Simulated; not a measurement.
# S2KTi2, a composed functional: a self-consistent calculation at fixed positions

Program: an electronic-structure code (development build), plane waves with its own PAW datasets. The cell is a known structure type with other elements put in, at an estimated volume. It was generated, and needn't be a real material.

## Input

Lengths are in Å, energies in eV and positions fractional. Keys for the starting density, mixing and convergence are left out.

```yaml
crystal:
  lattice:
    - [0.0, 3.894723, 0.0]
    - [3.894723, 0.0, 0.0]
    - [1.947361, 1.947361, -6.590003]
  atoms:
    - { symbol: S, position: [0.36, 0.36, 0.28] }
    - { symbol: S, position: [0.64, 0.64, 0.72] }
    - { symbol: K, position: [0.0, 0.0, 0.0] }
    - { symbol: Ti, position: [0.75, 0.25, 0.5] }
    - { symbol: Ti, position: [0.25, 0.75, 0.5] }
kpoints:
  mp_grid: { grid: [3, 3, 2], shift: [0, 0, 0] }
magnetization:
  spin_polarized: false
scf:
  occupations: { method: fermi_dirac }
hamiltonian:
  pseudopotentials: { kind: paw }
  xc:
    exchange: pbe
    correlation: pbe
    exx: { coeff: 0.171, omega: 0.301 }
basis:
  ecutwfc: 420
```

## Result

The hybrid ran on the mesh above. Its free energy and density were then corrected to a 5×5×3 mesh, by adding the change that a PBE run showed between the two meshes.

- Free energy: -8347.2802 eV per cell, -1669.4560 eV per atom (its zero depends on the PAW datasets)
- Valence electrons: 45
- k-points at the start of the run: 8
- Spin: not polarised

Electrons near each atom are the smooth valence density's integral over a sphere (radii in Å: S 1.32, K 1.40, Ti 1.40). The spheres may overlap, only waves up to 11 Å⁻¹ are summed, and the values aren't ionic charges.

| Atom | Electrons |
|---|---|
| S 1 | 5.57 |
| S 2 | 5.57 |
| K 3 | 7.86 |
| Ti 4 | 11.21 |
| Ti 5 | 11.21 |

Long-wave Fourier components of the smooth valence density, as its integral over the cell times exp(-iG·r), in electrons:

| h k l | d, Å | Re | Im |
|---|---|---|---|
| 0 0 1 | 6.590 | -15.5 | 0.00 |
| 0 1 0 | 3.735 | 1.44 | 0.00 |
| 1 0 0 | 3.735 | 1.44 | 0.00 |
| 0 1 1 | 3.735 | 1.44 | 0.00 |
| 1 0 1 | 3.735 | 1.44 | 0.00 |
| 0 0 2 | 3.295 | 15.5 | 0.00 |
| 0 1 2 | 2.914 | 9.22 | 0.00 |
| 0 1 -1 | 2.914 | 9.22 | 0.00 |
| 1 0 2 | 2.914 | 9.22 | 0.00 |
| 1 0 -1 | 2.914 | 9.22 | 0.00 |
| 1 1 1 | 2.754 | -4.21 | 0.00 |
| 1 -1 0 | 2.754 | -4.20 | 0.00 |
| 1 1 0 | 2.541 | 16.1 | 0.00 |
| 1 1 2 | 2.541 | 16.1 | 0.00 |

This state isn't known to be the ground state.
